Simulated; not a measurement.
# Ho4Cd2C4, PBE: a self-consistent calculation at fixed positions

Program: an electronic-structure code (development build), plane waves with its own PAW datasets. The cell is a known structure type with other elements put in, then strained and with its atoms displaced. It was generated, and needn't be a real material.

## Input

Lengths are in Å, energies in eV and positions fractional. Keys for the starting density, mixing and convergence are left out.

```yaml
crystal:
  lattice:
    - [4.111747, -1.2e-05, 0.002823]
    - [2.055896, -7.746149, 0.006666]
    - [-0.004387, 0.004331, -6.378598]
  atoms:
    - { symbol: Ho, position: [0.300526, 0.404873, 0.480204] }
    - { symbol: Ho, position: [0.721456, 0.583964, 0.978508] }
    - { symbol: Ho, position: [0.497663, 0.012339, 0.784176] }
    - { symbol: Ho, position: [0.487573, 0.969561, 0.281734] }
    - { symbol: Cd, position: [0.083177, 0.793054, 0.613056] }
    - { symbol: Cd, position: [0.929678, 0.198086, 0.11184] }
    - { symbol: C, position: [0.076824, 0.859017, 0.998311] }
    - { symbol: C, position: [0.914535, 0.132388, 0.496841] }
    - { symbol: C, position: [0.320847, 0.35463, 0.981194] }
    - { symbol: C, position: [0.63274, 0.640979, 0.49221] }
kpoints:
  mp_grid: { grid: [5, 3, 3], shift: [0.0, 0.0, 0.5] }
magnetization:
  spin_polarized: false
scf:
  occupations: { method: gaussian, width: 0.2386 }
  lower_state_search: "off"
hamiltonian:
  pseudopotentials: { kind: paw }
  xc: pbe
basis:
  ecutwfc: 420
```

## Result

- Free energy: -62774.1432 eV per cell, -6277.4143 eV per atom (its zero depends on the PAW datasets)
- Energy extrapolated to zero smearing: -62772.8674 eV per cell
- Valence electrons: 140
- k-points at the start of the run: 23
- Spin: not polarised

Electrons near each atom are the smooth valence density's integral over a sphere (radii in Å: Ho 1.40, Cd 1.40, C 1.06). The spheres may overlap, only waves up to 11 Å⁻¹ are summed, and the values aren't ionic charges.

| Atom | Electrons |
|---|---|
| Ho 1 | 18.79 |
| Ho 2 | 18.79 |
| Ho 3 | 18.97 |
| Ho 4 | 18.96 |
| Cd 5 | 18.89 |
| Cd 6 | 18.86 |
| C 7 | 3.34 |
| C 8 | 3.32 |
| C 9 | 3.31 |
| C 10 | 3.32 |

Long-wave Fourier components of the smooth valence density, as its integral over the cell times exp(-iG·r), in electrons:

| h k l | d, Å | Re | Im |
|---|---|---|---|
| 0 1 0 | 7.746 | 16.8 | 1.40 |
| 0 0 1 | 6.379 | 0.32 | 0.47 |
| 0 1 -1 | 4.927 | 18.8 | -6.71 |
| 0 1 1 | 4.921 | -18.1 | -8.22 |
| 1 1 0 | 3.974 | -15.0 | -3.17 |
| 1 0 0 | 3.974 | -9.80 | -2.41 |
| 0 2 0 | 3.873 | 15.7 | 2.88 |
| 1 1 -1 | 3.376 | 12.6 | -34.8 |
| 1 0 -1 | 3.374 | -1.56 | 31.4 |
| 1 0 1 | 3.372 | 7.42 | 31.2 |
| 1 1 1 | 3.370 | -17.2 | -35.8 |
| 0 2 -1 | 3.313 | 2.55 | -29.6 |
| 0 2 1 | 3.309 | 2.23 | -28.7 |
| 1 2 0 | 3.217 | -11.8 | -3.54 |

This state isn't known to be the ground state.
